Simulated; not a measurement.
# Zr2Te2, PBE: a self-consistent calculation at fixed positions

Program: an electronic-structure code (development build), plane waves with its own PAW datasets. The cell is a known structure type with other elements put in, at an estimated volume. It was generated, and needn't be a real material.

## Input

Lengths are in Å, energies in eV and positions fractional. Keys for the starting density, mixing and convergence are left out.

```yaml
crystal:
  lattice:
    - [1.966886, 3.406745, 0.0]
    - [-1.966886, 3.406745, 0.0]
    - [0.0, 0.0, 6.556287]
  atoms:
    - { symbol: Zr, position: [0.0, 0.0, 0.0] }
    - { symbol: Zr, position: [0.0, 0.0, 0.5] }
    - { symbol: Te, position: [0.33333, 0.33334, 0.25] }
    - { symbol: Te, position: [0.66666, 0.66667, 0.75] }
kpoints:
  mp_grid: { grid: [5, 5, 3], shift: [0.0, 0.0, 0.5] }
magnetization:
  spin_polarized: false
scf:
  occupations: { method: fermi_dirac }
  lower_state_search: "off"
hamiltonian:
  pseudopotentials: { kind: paw }
  xc: pbe
basis:
  ecutwfc: 420
```

## Result

- Free energy: -22329.7478 eV per cell, -5582.4369 eV per atom (its zero depends on the PAW datasets)
- Energy extrapolated to zero smearing: -22329.6726 eV per cell
- Valence electrons: 56
- k-points at the start of the run: 10
- Spin: not polarised

Electrons near each atom are the smooth valence density's integral over a sphere (radii in Å: Zr 1.40, Te 1.40). The spheres may overlap, only waves up to 11 Å⁻¹ are summed, and the values aren't ionic charges.

| Atom | Electrons |
|---|---|
| Zr 1 | 10.31 |
| Zr 2 | 10.31 |
| Te 3 | 14.48 |
| Te 4 | 14.48 |

Long-wave Fourier components of the smooth valence density, as the integral over the cell of the density times exp(-iG·r), in electrons:

| h k l | d, Å | Re | Im |
|---|---|---|---|
| 0 1 0 | 3.407 | 3.27 | 0.00 |
| 1 1 0 | 3.407 | 3.27 | 0.00 |
| 1 0 0 | 3.407 | 3.27 | 0.00 |
| 0 0 2 | 3.278 | -7.20 | 0.00 |
| 0 1 1 | 3.023 | -16.4 | 0.00 |
| 0 1 -1 | 3.023 | 16.4 | 0.00 |
| 1 0 1 | 3.023 | -16.4 | 0.00 |
| 1 0 -1 | 3.023 | 16.4 | 0.00 |
| 1 1 1 | 3.023 | 16.4 | 0.00 |
| 1 1 -1 | 3.023 | -16.4 | 0.00 |
| 0 1 2 | 2.362 | 15.8 | 0.00 |
| 0 1 -2 | 2.362 | 15.8 | 0.00 |
| 1 0 2 | 2.362 | 15.8 | 0.00 |
| 1 0 -2 | 2.362 | 15.8 | 0.00 |

This state isn't known to be the ground state.
